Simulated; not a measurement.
# Li8P8, a composed functional: a self-consistent calculation at fixed positions

Program: an electronic-structure code (development build), plane waves with its own PAW datasets. The cell matches entry 9015447 of the Crystallography Open Database, at 0.990 times its volume per atom.

## Input

Lengths are in Å, energies in eV and positions fractional. Keys for the starting density, mixing and convergence are left out.

```yaml
crystal:
  lattice:
    - [5.56283449, 0.0, 0.0]
    - [0.0, 4.92303876, 0.0]
    - [-4.82150856, 0.0, 9.01094479]
  atoms:
    - { symbol: Li, position: [0.2151, 0.3876, 0.3299] }
    - { symbol: Li, position: [0.7849, 0.8876, 0.1701] }
    - { symbol: Li, position: [0.7849, 0.6124, 0.6701] }
    - { symbol: Li, position: [0.2151, 0.1124, 0.8299] }
    - { symbol: Li, position: [0.2257, 0.6597, 0.0293] }
    - { symbol: Li, position: [0.7743, 0.1597, 0.4707] }
    - { symbol: Li, position: [0.7743, 0.3403, 0.9707] }
    - { symbol: Li, position: [0.2257, 0.8403, 0.5293] }
    - { symbol: P, position: [0.3165, 0.8952, 0.29198] }
    - { symbol: P, position: [0.6835, 0.3952, 0.20802] }
    - { symbol: P, position: [0.6835, 0.1048, 0.70802] }
    - { symbol: P, position: [0.3165, 0.6048, 0.79198] }
    - { symbol: P, position: [0.305, 0.1565, 0.11252] }
    - { symbol: P, position: [0.695, 0.6565, 0.38748] }
    - { symbol: P, position: [0.695, 0.8435, 0.88748] }
    - { symbol: P, position: [0.305, 0.3435, 0.61252] }
kpoints:
  mp_grid: { grid: [4, 4, 2], shift: [0.5, 0.0, 0.5] }
magnetization:
  spin_polarized: false
scf:
  occupations: { method: fermi_dirac }
  lower_state_search: "off"
hamiltonian:
  pseudopotentials: { kind: paw }
  xc: { exchange: r2scan, correlation: pbe }
basis:
  ecutwfc: 500
```

## Result

- Free energy: -7725.4294 eV per cell, -482.8393 eV per atom (its zero depends on the PAW datasets)
- Energy extrapolated to zero smearing: -7725.4294 eV per cell
- Valence electrons: 64
- k-points at the start of the run: 12
- Spin: not polarised

Electrons near each atom are the smooth valence density's integral over a sphere (radii in Å: Li 1.40, P 1.39). The spheres may overlap, only waves up to 11 Å⁻¹ are summed, and the values aren't ionic charges.

| Atom | Electrons |
|---|---|
| Li 1 | 2.74 |
| Li 2 | 2.74 |
| Li 3 | 2.74 |
| Li 4 | 2.74 |
| Li 5 | 2.75 |
| Li 6 | 2.75 |
| Li 7 | 2.75 |
| Li 8 | 2.75 |
| P 9 | 4.81 |
| P 10 | 4.81 |
| P 11 | 4.81 |
| P 12 | 4.81 |
| P 13 | 4.78 |
| P 14 | 4.78 |
| P 15 | 4.78 |
| P 16 | 4.78 |

Long-wave Fourier components of the smooth valence density, as its integral over the cell times exp(-iG·r), in electrons:

| h k l | d, Å | Re | Im |
|---|---|---|---|
| 1 0 0 | 4.905 | -6.70 | 0.00 |
| 1 0 -2 | 4.558 | 5.77 | 0.00 |
| 0 0 2 | 4.505 | -5.40 | 0.00 |
| 0 1 1 | 4.320 | 1.14 | 0.00 |
| 0 1 -1 | 4.320 | 1.14 | 0.00 |
| 1 1 -1 | 3.681 | 3.78 | 0.00 |
| 1 -1 -1 | 3.681 | 3.78 | 0.00 |
| 1 1 0 | 3.475 | -0.53 | 0.00 |
| 1 -1 0 | 3.475 | 0.53 | 0.00 |
| 1 1 -2 | 3.345 | -1.47 | 0.00 |
| 1 -1 -2 | 3.345 | 1.47 | 0.00 |
| 0 1 2 | 3.324 | -3.04 | 0.00 |
| 0 1 -2 | 3.324 | 3.04 | 0.00 |
| 1 1 1 | 2.930 | -2.02 | 0.00 |

This state isn't known to be the ground state.
